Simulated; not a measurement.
# Ni2MnCo, PBE: a self-consistent calculation at fixed positions

Program: an electronic-structure code (development build), plane waves with its own PAW datasets. The cell is a known structure type with other elements put in, then strained and with its atoms displaced. It was generated, and needn't be a real material.

## Input

Lengths are in Å, energies in eV and positions fractional. Keys for the starting density, mixing and convergence are left out.

```yaml
crystal:
  lattice:
    - [-0.004413, 2.660369, 2.669554]
    - [2.578063, -0.04018, 2.705321]
    - [2.602124, 2.720197, -0.064241]
  atoms:
    - { symbol: Ni, position: [0.279246, 0.250563, 0.230785], spin: 2, spin_axis: [-0.83549, -0.54784, 0.04284] }
    - { symbol: Ni, position: [0.752464, 0.767675, 0.751099], spin: 2, spin_axis: [-0.00193, -0.26513, 0.96421] }
    - { symbol: Mn, position: [0.486168, 0.496025, 0.521431], spin: 4.5, spin_axis: [-0.5971, 0.2457, -0.76361] }
    - { symbol: Co, position: [0.977142, 0.020399, 0.000824], spin: 3, spin_axis: [0.12375, 0.89676, 0.42486] }
kpoints:
  mp_grid: { grid: [6, 6, 6], shift: [0.5, 0.0, 0.5] }
magnetization:
  noncollinear: true
  spin_orbit: false
scf:
  occupations: { method: gaussian, width: 0.0127 }
hamiltonian:
  pseudopotentials: { kind: paw }
  xc: pbe
basis:
  ecutwfc: 420
```

## Result

- Free energy: -20702.7468 eV per cell, -5175.6867 eV per atom (its zero depends on the PAW datasets)
- Energy extrapolated to zero smearing: -20702.7466 eV per cell
- Valence electrons: 68
- k-points at the start of the run: 216
- Spin: spinor wavefunctions
- Total spin moment of the cell: about (-1.0, -0.1, -1.2) μB

Electrons near each atom are the smooth valence density's integral over a sphere (radii in Å: Ni 1.38, Mn 1.40, Co 1.39). The spheres may overlap, only waves up to 11 Å⁻¹ are summed, and the values aren't ionic charges. The spin moments are the program's own, under a smooth weight round each atom that overlaps its neighbours', so an atom can show some of a neighbour's spin and they needn't add up to the total.

| Atom | Electrons | Spin moment (x, y, z), μB |
|---|---|---|
| Ni 1 | 18.65 | -0.16, -0.02, -0.20 |
| Ni 2 | 18.60 | -0.17, -0.02, -0.21 |
| Mn 3 | 15.38 | -1.33, -0.13, -1.67 |
| Co 4 | 17.56 | 0.67, 0.07, 0.84 |

Long-wave Fourier components of the smooth valence density, as its integral over the cell times exp(-iG·r), in electrons:

| h k l | d, Å | Re | Im |
|---|---|---|---|
| 0 0 1 | 3.141 | 4.07 | 1.48 |
| 0 1 0 | 3.103 | 3.58 | -2.00 |
| 1 0 0 | 3.052 | -0.19 | 1.14 |
| 1 1 1 | 3.045 | 1.29 | 0.46 |
| 1 1 0 | 2.718 | -3.90 | 5.34 |
| 1 0 1 | 2.709 | -4.27 | 2.29 |
| 0 1 1 | 2.592 | -4.14 | -2.58 |
| 0 1 -1 | 1.955 | 36.8 | -2.32 |
| 1 0 -1 | 1.886 | 35.1 | -0.18 |
| 2 1 1 | 1.884 | 35.3 | -2.09 |
| 1 1 2 | 1.879 | 35.5 | -1.89 |
| 1 -1 0 | 1.866 | 34.9 | 2.01 |
| 1 2 1 | 1.866 | 35.1 | -4.10 |
| 1 1 -1 | 1.654 | 0.55 | -0.94 |

This state isn't known to be the ground state.
